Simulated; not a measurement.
# Fe2O2Cl2, PBE +U: a self-consistent calculation at fixed positions

Program: an electronic-structure code (development build), plane waves with its own PAW datasets. The cell is strained, with displaced atoms. It was generated, and needn't be a real material.

## Input

Lengths are in Å, energies in eV and positions fractional. Keys for the starting density, mixing and convergence are left out.

```yaml
crystal:
  lattice:
    - [3.705632, -0.023287, 0.047913]
    - [-0.049369, 7.993157, 0.070716]
    - [0.042163, 0.029354, 3.276104]
  atoms:
    - { symbol: Fe, position: [0.010981, 0.048491, 0.50004] }
    - { symbol: Fe, position: [0.547215, 0.890433, 0.01232] }
    - { symbol: O, position: [0.997317, 0.90462, 0.965961] }
    - { symbol: O, position: [0.516228, 0.061265, 0.520735] }
    - { symbol: Cl, position: [0.027736, 0.29481, 0.006536] }
    - { symbol: Cl, position: [0.475183, 0.682835, 0.495541] }
kpoints:
  mp_grid: { grid: [5, 3, 6], shift: [0.0, 0.0, 0.0] }
magnetization:
  spin_polarized: true
scf:
  occupations: { method: fermi_dirac, width: 0.0498 }
hamiltonian:
  pseudopotentials: { kind: paw }
  xc: pbe
  hubbard: { projectors: atomic, sites: [{ species: Fe, l: d, u_eff: 2.12 }] }
basis:
  ecutwfc: 420
```

## Result

- Free energy: -12251.6976 eV per cell, -2041.9496 eV per atom (its zero depends on the PAW datasets)
- Energy extrapolated to zero smearing: -12251.6886 eV per cell
- Valence electrons: 58
- k-points at the start of the run: 46
- Spin: collinear
- Total spin moment of the cell: about 1.2 μB

Electrons near each atom are the smooth valence density's integral over a sphere (radii in Å: Fe 1.40, O 0.95, Cl 1.28). The spheres may overlap, only waves up to 11 Å⁻¹ are summed, and the values aren't ionic charges. The spin moments are the program's own, from other spheres that don't overlap.

| Atom | Electrons | Spin moment, μB |
|---|---|---|
| Fe 1 | 16.24 | 3.19 |
| Fe 2 | 16.55 | -2.36 |
| O 3 | 5.85 | 0.06 |
| O 4 | 5.71 | 0.17 |
| Cl 5 | 6.12 | 0.21 |
| Cl 6 | 6.23 | -0.05 |

Long-wave Fourier components of the smooth valence density, as its integral over the cell times exp(-iG·r), in electrons:

| h k l | d, Å | Re | Im |
|---|---|---|---|
| 0 1 0 | 7.992 | 31.5 | 5.76 |
| 0 2 0 | 3.996 | 11.1 | 5.46 |
| 1 0 0 | 3.704 | 0.34 | 1.99 |
| 1 -1 0 | 3.377 | 4.96 | 16.7 |
| 1 1 0 | 3.345 | 0.03 | -10.9 |
| 0 0 1 | 3.275 | -0.05 | 0.41 |
| 0 1 1 | 3.050 | -1.87 | 8.74 |
| 0 1 -1 | 3.011 | -2.24 | 7.26 |
| 1 -2 0 | 2.734 | 8.15 | 6.83 |
| 1 2 0 | 2.700 | 1.41 | -4.66 |
| 0 3 0 | 2.664 | 7.02 | 2.22 |
| 0 2 1 | 2.556 | -7.92 | 26.1 |
| 0 2 -1 | 2.511 | -8.49 | 24.4 |
| 1 0 1 | 2.486 | -6.89 | 4.34 |

This state isn't known to be the ground state.
